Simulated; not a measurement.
# NiSi3P4Se4Ga2Cd, PBE: a self-consistent calculation at fixed positions

Program: an electronic-structure code (development build), plane waves with its own PAW datasets. The cell is a stack of two films. It was generated, and needn't be a real material.

## Input

Lengths are in Å, energies in eV and positions fractional. Keys for the starting density, mixing and convergence are left out.

```yaml
crystal:
  lattice:
    - [6.652889, 0.021404, -0.004895]
    - [2.30314, -5.054188, 0.014651]
    - [-0.007443, -0.032788, 10.071333]
  atoms:
    - { symbol: Ni, position: [0.553019, 0.996972, 0.070679] }
    - { symbol: Si, position: [0.730121, 0.456645, 0.282629] }
    - { symbol: P, position: [0.049103, 0.033358, 0.344776] }
    - { symbol: P, position: [0.28439, 0.897279, 0.017748] }
    - { symbol: P, position: [0.85481, 0.634475, 0.119811] }
    - { symbol: P, position: [0.457281, 0.323236, 0.240253] }
    - { symbol: Si, position: [0.126583, 0.729138, 0.186157] }
    - { symbol: Si, position: [0.373051, 0.123007, 0.400044] }
    - { symbol: Se, position: [0.96835, 0.390942, 0.491336] }
    - { symbol: Se, position: [0.629341, 0.046363, 0.619006] }
    - { symbol: Se, position: [0.165134, 0.768096, 0.762154] }
    - { symbol: Se, position: [0.832106, 0.411806, 0.90841] }
    - { symbol: Ga, position: [0.861895, 0.1797, 0.732593] }
    - { symbol: Ga, position: [0.277965, 0.444366, 0.582081] }
    - { symbol: Cd, position: [0.518863, 0.832928, 0.844986] }
kpoints:
  mp_grid: { grid: [3, 4, 2], shift: [0.5, 0.0, 0.0] }
magnetization:
  spin_polarized: false
scf:
  occupations: { method: fermi_dirac }
  lower_state_search: "off"
hamiltonian:
  pseudopotentials: { kind: paw }
  xc: pbe
basis:
  ecutwfc: 420
```

## Result

- Free energy: -48462.4384 eV per cell, -3230.8292 eV per atom (its zero depends on the PAW datasets)
- Energy extrapolated to zero smearing: -48462.3326 eV per cell
- Valence electrons: 160
- k-points at the start of the run: 14
- Spin: not polarised

Electrons near each atom are the smooth valence density's integral over a sphere (radii in Å: Ni 1.38, Si 1.40, P 1.39, Se 1.40, Ga 1.40, Cd 1.40). The spheres may overlap, only waves up to 11 Å⁻¹ are summed, and the values aren't ionic charges.

| Atom | Electrons |
|---|---|
| Ni 1 | 17.81 |
| Si 2 | 3.38 |
| P 3 | 4.65 |
| P 4 | 4.69 |
| P 5 | 4.82 |
| P 6 | 4.76 |
| Si 7 | 3.54 |
| Si 8 | 3.41 |
| Se 9 | 15.15 |
| Se 10 | 15.12 |
| Se 11 | 15.08 |
| Se 12 | 15.25 |
| Ga 13 | 12.43 |
| Ga 14 | 12.13 |
| Cd 15 | 19.02 |

Long-wave Fourier components of the smooth valence density, as its integral over the cell times exp(-iG·r), in electrons:

| h k l | d, Å | Re | Im |
|---|---|---|---|
| 0 0 1 | 10.071 | 5.25 | 39.3 |
| 1 0 0 | 6.063 | -8.20 | 14.1 |
| 1 0 -1 | 5.204 | -17.5 | 11.9 |
| 1 0 1 | 5.185 | -26.3 | 14.3 |
| 0 1 0 | 5.061 | 12.8 | -4.00 |
| 1 1 0 | 5.038 | -16.8 | -9.22 |
| 0 0 2 | 5.036 | 1.18 | -5.96 |
| 0 1 1 | 4.534 | 8.35 | 30.3 |
| 1 1 1 | 4.511 | -0.16 | -7.17 |
| 0 1 -1 | 4.511 | 25.2 | 19.4 |
| 1 1 -1 | 4.500 | -9.45 | -36.8 |
| 1 0 -2 | 3.881 | -0.36 | -7.13 |
| 1 0 2 | 3.866 | -5.41 | 17.7 |
| 0 1 2 | 3.581 | -23.0 | -32.1 |

This state isn't known to be the ground state.
